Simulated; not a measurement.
# Li2Br4Rb2, PBE: a self-consistent calculation at fixed positions

Program: an electronic-structure code (development build), plane waves with its own PAW datasets. The cell is disordered. It was generated, and needn't be a real material.

## Input

Lengths are in Å, energies in eV and positions fractional. Keys for the starting density, mixing and convergence are left out.

```yaml
crystal:
  lattice:
    - [7.116183, 0.602894, -0.870264]
    - [-0.092774, 5.835072, -1.370856]
    - [0.050398, -1.096148, 6.336116]
  atoms:
    - { symbol: Li, position: [0.453828, 0.294624, 0.368237] }
    - { symbol: Li, position: [0.288497, 0.678583, 0.252784] }
    - { symbol: Br, position: [0.112363, 0.139379, 0.502787] }
    - { symbol: Br, position: [0.761576, 0.969332, 0.244827] }
    - { symbol: Br, position: [0.420241, 0.552609, 0.831087] }
    - { symbol: Br, position: [0.818713, 0.539888, 0.88302] }
    - { symbol: Rb, position: [0.586692, 0.983732, 0.711101] }
    - { symbol: Rb, position: [0.104936, 0.025264, 0.960003] }
kpoints:
  mp_grid: { grid: [3, 3, 3], shift: [0.5, 0.5, 0.5] }
magnetization:
  spin_polarized: false
scf:
  occupations: { method: fermi_dirac }
  lower_state_search: "off"
hamiltonian:
  pseudopotentials: { kind: paw }
  xc: pbe
basis:
  ecutwfc: 420
```

## Result

- Free energy: -18083.0004 eV per cell, -2260.3750 eV per atom (its zero depends on the PAW datasets)
- Energy extrapolated to zero smearing: -18082.9422 eV per cell
- Valence electrons: 52
- k-points at the start of the run: 14
- Spin: not polarised

Electrons near each atom are the smooth valence density's integral over a sphere (radii in Å: Li 1.40, Br 1.40, Rb 1.40). The spheres may overlap, only waves up to 11 Å⁻¹ are summed, and the values aren't ionic charges.

| Atom | Electrons |
|---|---|
| Li 1 | 2.37 |
| Li 2 | 2.32 |
| Br 3 | 6.07 |
| Br 4 | 6.09 |
| Br 5 | 6.11 |
| Br 6 | 6.10 |
| Rb 7 | 7.47 |
| Rb 8 | 7.47 |

Long-wave Fourier components of the smooth valence density, as its integral over the cell times exp(-iG·r), in electrons:

| h k l | d, Å | Re | Im |
|---|---|---|---|
| 1 0 0 | 7.129 | -1.15 | 0.94 |
| 0 0 1 | 5.889 | 4.92 | 7.72 |
| 0 1 0 | 5.510 | 10.2 | -0.61 |
| 0 1 -1 | 5.124 | -3.16 | 10.0 |
| 1 0 -1 | 4.774 | 3.70 | 6.26 |
| 1 1 0 | 4.467 | 1.73 | -2.26 |
| 1 1 -1 | 4.444 | -1.72 | -0.09 |
| 1 0 1 | 4.338 | 2.46 | -2.82 |
| 1 -1 0 | 4.260 | 7.74 | 4.29 |
| 1 -1 1 | 3.926 | 3.20 | -5.55 |
| 2 0 0 | 3.564 | -0.21 | -4.63 |
| 0 1 1 | 3.421 | -3.54 | 2.55 |
| 2 0 -1 | 3.190 | -4.50 | -3.68 |
| 0 1 -2 | 3.148 | 0.36 | 0.32 |

This state isn't known to be the ground state.
